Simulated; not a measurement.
# CuGa15N16, LDA: a self-consistent calculation at fixed positions

Program: an electronic-structure code (development build), plane waves with its own PAW datasets. The cell is a slab in vacuum. It was generated, and needn't be a real material.

## Input

Lengths are in Å, energies in eV and positions fractional. Keys for the starting density, mixing and convergence are left out.

```yaml
crystal:
  lattice:
    - [12.9302189, 0.0, 0.0]
    - [-6.46510945, 11.19789804, 0.0]
    - [0.0, 0.0, 12.0]
  atoms:
    - { symbol: Cu, position: [0.0, 0.0, 0.5], spin: 2.0 }
    - { symbol: Ga, position: [0.0, 0.25, 0.5] }
    - { symbol: Ga, position: [0.0, 0.5, 0.5] }
    - { symbol: Ga, position: [0.0, 0.75, 0.5] }
    - { symbol: Ga, position: [0.25, 0.0, 0.5] }
    - { symbol: Ga, position: [0.25, 0.25, 0.5] }
    - { symbol: Ga, position: [0.25, 0.5, 0.5] }
    - { symbol: Ga, position: [0.25, 0.75, 0.5] }
    - { symbol: Ga, position: [0.5, 0.0, 0.5] }
    - { symbol: Ga, position: [0.5, 0.25, 0.5] }
    - { symbol: Ga, position: [0.5, 0.5, 0.5] }
    - { symbol: Ga, position: [0.5, 0.75, 0.5] }
    - { symbol: Ga, position: [0.75, 0.0, 0.5] }
    - { symbol: Ga, position: [0.75, 0.25, 0.5] }
    - { symbol: Ga, position: [0.75, 0.5, 0.5] }
    - { symbol: Ga, position: [0.75, 0.75, 0.5] }
    - { symbol: "N", position: [0.083333333, 0.166666667, 0.5] }
    - { symbol: "N", position: [0.083333333, 0.416666667, 0.5] }
    - { symbol: "N", position: [0.083333333, 0.666666667, 0.5] }
    - { symbol: "N", position: [0.083333333, 0.916666667, 0.5] }
    - { symbol: "N", position: [0.333333333, 0.166666667, 0.5] }
    - { symbol: "N", position: [0.333333333, 0.416666667, 0.5] }
    - { symbol: "N", position: [0.333333333, 0.666666667, 0.5] }
    - { symbol: "N", position: [0.333333333, 0.916666667, 0.5] }
    - { symbol: "N", position: [0.583333333, 0.166666667, 0.5] }
    - { symbol: "N", position: [0.583333333, 0.416666667, 0.5] }
    - { symbol: "N", position: [0.583333333, 0.666666667, 0.5] }
    - { symbol: "N", position: [0.583333333, 0.916666667, 0.5] }
    - { symbol: "N", position: [0.833333333, 0.166666667, 0.5] }
    - { symbol: "N", position: [0.833333333, 0.416666667, 0.5] }
    - { symbol: "N", position: [0.833333333, 0.666666667, 0.5] }
    - { symbol: "N", position: [0.833333333, 0.916666667, 0.5] }
kpoints:
  mp_grid: { grid: [2, 2, 1], shift: [0.0, 0.0, 0.0] }
magnetization:
  spin_polarized: true
scf:
  occupations: { method: gaussian, width: 0.028 }
hamiltonian:
  pseudopotentials: { kind: paw }
  xc: lda
basis:
  ecutwfc: 420
```

## Result

- Free energy: -68140.7434 eV per cell, -2129.3982 eV per atom (its zero depends on the PAW datasets)
- Energy extrapolated to zero smearing: -68140.7370 eV per cell
- Valence electrons: 294
- k-points at the start of the run: 2
- Spin: collinear

Electrons near each atom are the smooth valence density's integral over a sphere (radii in Å: Cu 1.40, Ga 1.40, N 1.02). The spheres may overlap, only waves up to 11 Å⁻¹ are summed, and the values aren't ionic charges. The spin moments are the program's own, from other spheres that don't overlap.

| Atom | Electrons | Spin moment, μB |
|---|---|---|
| Cu 1 | 19.23 | 0.61 |
| Ga 2 | 12.87 | 0.01 |
| Ga 3 | 12.88 | 0.00 |
| Ga 4 | 12.87 | 0.01 |
| Ga 5 | 12.87 | 0.01 |
| Ga 6 | 12.87 | 0.01 |
| Ga 7 | 12.88 | 0.00 |
| Ga 8 | 12.88 | 0.00 |
| Ga 9 | 12.88 | 0.00 |
| Ga 10 | 12.88 | 0.00 |
| Ga 11 | 12.88 | 0.00 |
| Ga 12 | 12.88 | 0.00 |
| Ga 13 | 12.87 | 0.01 |
| Ga 14 | 12.88 | 0.00 |
| Ga 15 | 12.88 | 0.00 |
| Ga 16 | 12.87 | 0.01 |
| N 17 | 4.88 | 0.24 |
| N 18 | 4.94 | 0.03 |
| N 19 | 4.94 | 0.03 |
| N 20 | 4.88 | 0.24 |
| N 21 | 4.94 | 0.01 |
| N 22 | 4.94 | 0.03 |
| N 23 | 4.94 | 0.01 |
| N 24 | 4.94 | 0.03 |
| N 25 | 4.94 | 0.01 |
| N 26 | 4.94 | 0.01 |
| N 27 | 4.94 | 0.03 |
| N 28 | 4.94 | 0.03 |
| N 29 | 4.94 | 0.01 |
| N 30 | 4.94 | 0.01 |
| N 31 | 4.94 | 0.01 |
| N 32 | 4.88 | 0.24 |

Long-wave Fourier components of the smooth valence density, as its integral over the cell times exp(-iG·r), in electrons:

| h k l | d, Å | Re | Im |
|---|---|---|---|
| 0 0 1 | 12.000 | -286 | 0.00 |
| 0 1 0 | 11.198 | 6.09 | 0.00 |
| 1 0 0 | 11.198 | 6.09 | 0.00 |
| 1 -1 0 | 11.198 | 6.09 | 0.00 |
| 0 1 1 | 8.187 | -6.03 | 0.00 |
| 0 1 -1 | 8.187 | -6.03 | 0.00 |
| 1 0 1 | 8.187 | -6.03 | 0.00 |
| 1 0 -1 | 8.187 | -6.03 | 0.00 |
| 1 -1 1 | 8.187 | -6.03 | 0.00 |
| 1 -1 -1 | 8.187 | -6.03 | 0.00 |
| 1 1 0 | 6.465 | 6.06 | 0.00 |
| 1 -2 0 | 6.465 | 6.06 | 0.00 |
| 2 -1 0 | 6.465 | 6.06 | 0.00 |
| 0 0 2 | 6.000 | 265 | 0.00 |

This state isn't known to be the ground state.
